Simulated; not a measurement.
# Ho2Ag2, PBE: a self-consistent calculation at fixed positions

Program: an electronic-structure code (development build), plane waves with its own PAW datasets. The cell matches entry 1509378 of the Crystallography Open Database, at 1.000 times its volume per atom.

## Input

Lengths are in Å, energies in eV and positions fractional. Keys for the starting density, mixing and convergence are left out.

```yaml
crystal:
  lattice:
    - [3.59209265, 3.59209265, 0.0]
    - [0.0, 3.59209265, 3.59209265]
    - [3.59209265, 0.0, 3.59209265]
  atoms:
    - { symbol: Ho, position: [0.25, 0.25, 0.25], spin: 4.0 }
    - { symbol: Ho, position: [0.75, 0.75, 0.75], spin: -4.0 }
    - { symbol: Ag, position: [0.0, 0.0, 0.0], spin: 0.0 }
    - { symbol: Ag, position: [0.5, 0.5, 0.5], spin: 0.0 }
kpoints:
  mp_grid: { grid: [4, 4, 4], shift: [0.0, 0.0, 0.0] }
magnetization:
  spin_polarized: true
scf:
  occupations: { method: fermi_dirac, width: 0.0859 }
hamiltonian:
  pseudopotentials: { kind: paw }
  xc: pbe
basis:
  ecutwfc: 420
```

## Result

- Free energy: -37821.1702 eV per cell, -9455.2925 eV per atom (its zero depends on the PAW datasets)
- Energy extrapolated to zero smearing: -37821.0857 eV per cell
- Valence electrons: 80
- k-points at the start of the run: 36 (the crystal's symmetry wasn't imposed)
- Spin: collinear
- Total spin moment of the cell: about 0.0 μB

Electrons near each atom are the smooth valence density's integral over a sphere (radii in Å: Ho 1.40, Ag 1.40). The spheres may overlap, only waves up to 11 Å⁻¹ are summed, and the values aren't ionic charges. The spin moments are the program's own, from other spheres that don't overlap.

| Atom | Electrons | Spin moment, μB |
|---|---|---|
| Ho 1 | 18.87 | 3.54 |
| Ho 2 | 18.87 | -3.54 |
| Ag 3 | 18.15 | 0.00 |
| Ag 4 | 18.15 | 0.00 |

Long-wave Fourier components of the smooth valence density, as its integral over the cell times exp(-iG·r), in electrons:

| h k l | d, Å | Re | Im |
|---|---|---|---|
| 0 1 1 | 3.592 | -1.76 | 0.00 |
| 1 0 1 | 3.592 | -1.76 | 0.00 |
| 1 1 0 | 3.592 | -1.76 | 0.00 |
| 0 1 -1 | 2.540 | 45.7 | 0.00 |
| 1 0 -1 | 2.540 | 45.7 | 0.00 |
| 1 1 2 | 2.540 | 45.7 | 0.00 |
| 1 -1 0 | 2.540 | 45.7 | 0.00 |
| 1 2 1 | 2.540 | 45.7 | 0.00 |
| 2 1 1 | 2.540 | 45.7 | 0.00 |
| 0 0 2 | 2.074 | -2.38 | 0.00 |
| 0 2 0 | 2.074 | -2.37 | 0.00 |
| 2 0 0 | 2.074 | -2.37 | 0.00 |
| 2 2 2 | 2.074 | -2.37 | 0.00 |
| 0 2 2 | 1.796 | 30.4 | 0.00 |

This state isn't known to be the ground state. An open f shell has many self-consistent states, and a run often ends in a higher one.
